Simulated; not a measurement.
# As16Ge16, PBE: a self-consistent calculation at fixed positions

Program: an electronic-structure code (development build), plane waves with its own PAW datasets. The cell is strained, with displaced atoms. It was generated, and needn't be a real material.

## Input

Lengths are in Å, energies in eV and positions fractional. Keys for the starting density, mixing and convergence are left out.

```yaml
crystal:
  lattice:
    - [-3.767958, 10.887187, 5.520433]
    - [3.648898, 3.498099, -5.346002]
    - [-5.58178, -1.787742, -2.76672]
  atoms:
    - { symbol: As, position: [0.55582, 0.245994, 0.824534] }
    - { symbol: As, position: [0.421958, 0.389613, 0.296959] }
    - { symbol: As, position: [0.797403, 0.506993, 0.795465] }
    - { symbol: As, position: [0.682872, 0.62979, 0.302973] }
    - { symbol: As, position: [0.053178, 0.72525, 0.782562] }
    - { symbol: As, position: [0.048579, 0.237419, 0.798196] }
    - { symbol: As, position: [0.922493, 0.864361, 0.29311] }
    - { symbol: As, position: [0.927543, 0.331177, 0.295526] }
    - { symbol: As, position: [0.3052, 0.997762, 0.80673] }
    - { symbol: As, position: [0.29601, 0.500502, 0.796713] }
    - { symbol: As, position: [0.183439, 0.108076, 0.283216] }
    - { symbol: As, position: [0.173552, 0.608702, 0.291775] }
    - { symbol: As, position: [0.559047, 0.747495, 0.78334] }
    - { symbol: As, position: [0.432916, 0.871571, 0.27646] }
    - { symbol: As, position: [0.803133, 0.982685, 0.827527] }
    - { symbol: As, position: [0.660806, 0.128588, 0.292958] }
    - { symbol: Ge, position: [0.993182, 0.984345, 0.992749] }
    - { symbol: Ge, position: [0.230582, 0.22515, 0.99361] }
    - { symbol: Ge, position: [0.481557, 0.505381, 0.990158] }
    - { symbol: Ge, position: [0.506945, 0.012536, 0.016092] }
    - { symbol: Ge, position: [0.370761, 0.13603, 0.489674] }
    - { symbol: Ge, position: [0.756302, 0.789309, 0.009805] }
    - { symbol: Ge, position: [0.753151, 0.240776, 0.993482] }
    - { symbol: Ge, position: [0.623077, 0.372722, 0.506118] }
    - { symbol: Ge, position: [0.000247, 0.528828, 0.982836] }
    - { symbol: Ge, position: [0.885885, 0.644125, 0.504865] }
    - { symbol: Ge, position: [0.876393, 0.120876, 0.501895] }
    - { symbol: Ge, position: [0.255646, 0.752794, 0.000646] }
    - { symbol: Ge, position: [0.122522, 0.890694, 0.517648] }
    - { symbol: Ge, position: [0.117826, 0.337328, 0.510736] }
    - { symbol: Ge, position: [0.382111, 0.624391, 0.498487] }
    - { symbol: Ge, position: [0.617031, 0.858219, 0.483507] }
kpoints:
  mp_grid: { grid: [2, 3, 3], shift: [0.0, 0.5, 0.5] }
magnetization:
  spin_polarized: false
scf:
  occupations: { method: gaussian, width: 0.052 }
  lower_state_search: "off"
hamiltonian:
  pseudopotentials: { kind: paw }
  xc: pbe
basis:
  ecutwfc: 420
```

## Result

- Free energy: -146404.5736 eV per cell, -4575.1429 eV per atom (its zero depends on the PAW datasets)
- Energy extrapolated to zero smearing: -146404.5685 eV per cell
- Valence electrons: 464
- k-points at the start of the run: 10
- Spin: not polarised

Electrons near each atom are the smooth valence density's integral over a sphere (radii in Å: As 1.40, Ge 1.40). The spheres may overlap, only waves up to 11 Å⁻¹ are summed, and the values aren't ionic charges.

| Atom | Electrons |
|---|---|
| As 1 | 14.26 |
| As 2 | 14.56 |
| As 3 | 14.19 |
| As 4 | 14.38 |
| As 5 | 14.47 |
| As 6 | 14.38 |
| As 7 | 14.49 |
| As 8 | 14.20 |
| As 9 | 14.35 |
| As 10 | 14.43 |
| As 11 | 14.40 |
| As 12 | 14.08 |
| As 13 | 14.27 |
| As 14 | 14.33 |
| As 15 | 14.64 |
| As 16 | 14.48 |
| Ge 17 | 13.15 |
| Ge 18 | 13.28 |
| Ge 19 | 13.10 |
| Ge 20 | 13.27 |
| Ge 21 | 13.02 |
| Ge 22 | 13.36 |
| Ge 23 | 13.24 |
| Ge 24 | 13.24 |
| Ge 25 | 13.14 |
| Ge 26 | 13.04 |
| Ge 27 | 13.19 |
| Ge 28 | 13.26 |
| Ge 29 | 13.00 |
| Ge 30 | 13.16 |
| Ge 31 | 13.36 |
| Ge 32 | 13.34 |

Long-wave Fourier components of the smooth valence density, as its integral over the cell times exp(-iG·r), in electrons:

| h k l | d, Å | Re | Im |
|---|---|---|---|
| 1 0 0 | 12.535 | 1.70 | 0.04 |
| 0 1 0 | 7.091 | 9.65 | 3.20 |
| 1 -1 0 | 6.457 | 8.89 | 4.48 |
| 2 0 0 | 6.268 | 4.64 | -0.07 |
| 0 0 1 | 6.170 | 6.44 | 0.20 |
| 1 0 -1 | 5.993 | -1.22 | -7.11 |
| 1 1 0 | 5.922 | -0.78 | 4.02 |
| 0 1 -1 | 5.406 | 10.1 | 8.80 |
| 1 0 1 | 5.169 | 0.89 | 8.01 |
| 1 1 -1 | 5.126 | -0.70 | 10.7 |
| 2 -1 0 | 4.950 | 3.20 | -3.28 |
| 2 0 -1 | 4.871 | -11.3 | 4.01 |
| 1 -1 1 | 4.816 | -4.18 | 1.19 |
| 2 1 0 | 4.478 | -10.6 | -0.84 |

This state isn't known to be the ground state.
